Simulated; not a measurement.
# SnNi3NMgAgF3, r2SCAN: a self-consistent calculation at fixed positions

Program: an electronic-structure code (development build), plane waves with its own PAW datasets. The cell is a stack of two films. It was generated, and needn't be a real material.

## Input

Lengths are in Å, energies in eV and positions fractional. Keys for the starting density, mixing and convergence are left out.

```yaml
crystal:
  lattice:
    - [3.955533, -0.010708, 0.001201]
    - [-0.010708, 3.920599, 0.001231]
    - [0.002658, 0.002724, 8.714186]
  atoms:
    - { symbol: Sn, position: [0.310341, 0.954963, 0.105522] }
    - { symbol: Ni, position: [0.815901, 0.970573, 0.340417], spin: 2.0 }
    - { symbol: Ni, position: [0.312167, 0.438836, 0.330683], spin: 2.0 }
    - { symbol: Ni, position: [0.836309, 0.486336, 0.106749], spin: 2.0 }
    - { symbol: "N", position: [0.822134, 0.459954, 0.323682] }
    - { symbol: Mg, position: [0.051384, 0.469148, 0.601568] }
    - { symbol: Ag, position: [0.520332, 0.951536, 0.823404] }
    - { symbol: F, position: [0.034048, 0.950394, 0.604472] }
    - { symbol: F, position: [0.035284, 0.459583, 0.822356] }
    - { symbol: F, position: [0.519204, 0.479301, 0.589429] }
kpoints:
  mp_grid: { grid: [5, 5, 2], shift: [0.0, 0.0, 0.5] }
magnetization:
  spin_polarized: true
scf:
  occupations: { method: fermi_dirac }
hamiltonian:
  pseudopotentials: { kind: paw }
  xc: r2scan
basis:
  ecutwfc: 500
```

## Result

- Free energy: -35921.4226 eV per cell, -3592.1423 eV per atom (its zero depends on the PAW datasets)
- Energy extrapolated to zero smearing: -35921.3591 eV per cell
- Valence electrons: 123
- k-points at the start of the run: 25
- Spin: collinear, with every site's spin moment under 0.01 μB

Electrons near each atom are the smooth valence density's integral over a sphere (radii in Å: Sn 1.40, Ni 1.38, N 1.02, Mg 1.40, Ag 1.40, F 0.96). The spheres may overlap, only waves up to 11 Å⁻¹ are summed, and the values aren't ionic charges.

| Atom | Electrons |
|---|---|
| Sn 1 | 12.27 |
| Ni 2 | 17.72 |
| Ni 3 | 17.79 |
| Ni 4 | 17.62 |
| N 5 | 4.92 |
| Mg 6 | 10.09 |
| Ag 7 | 17.84 |
| F 8 | 6.77 |
| F 9 | 6.71 |
| F 10 | 6.77 |

Long-wave Fourier components of the smooth valence density, as its integral over the cell times exp(-iG·r), in electrons:

| h k l | d, Å | Re | Im |
|---|---|---|---|
| 0 0 1 | 8.714 | -3.83 | -17.1 |
| 0 0 2 | 4.357 | -17.7 | 3.06 |
| 1 0 0 | 3.955 | 4.86 | 4.54 |
| 0 1 0 | 3.921 | -8.33 | 0.07 |
| 1 0 1 | 3.603 | -0.74 | -3.39 |
| 1 0 -1 | 3.601 | -13.5 | 10.2 |
| 0 1 1 | 3.576 | 1.29 | 13.6 |
| 0 1 -1 | 3.575 | 10.9 | -4.93 |
| 1 0 2 | 2.930 | 3.55 | -15.0 |
| 1 0 -2 | 2.928 | 7.24 | 14.1 |
| 0 1 2 | 2.915 | -3.52 | 17.1 |
| 0 1 -2 | 2.913 | -6.60 | -15.6 |
| 0 0 3 | 2.905 | 8.46 | -6.08 |
| 1 -1 0 | 2.792 | -9.72 | 8.10 |

This state isn't known to be the ground state.
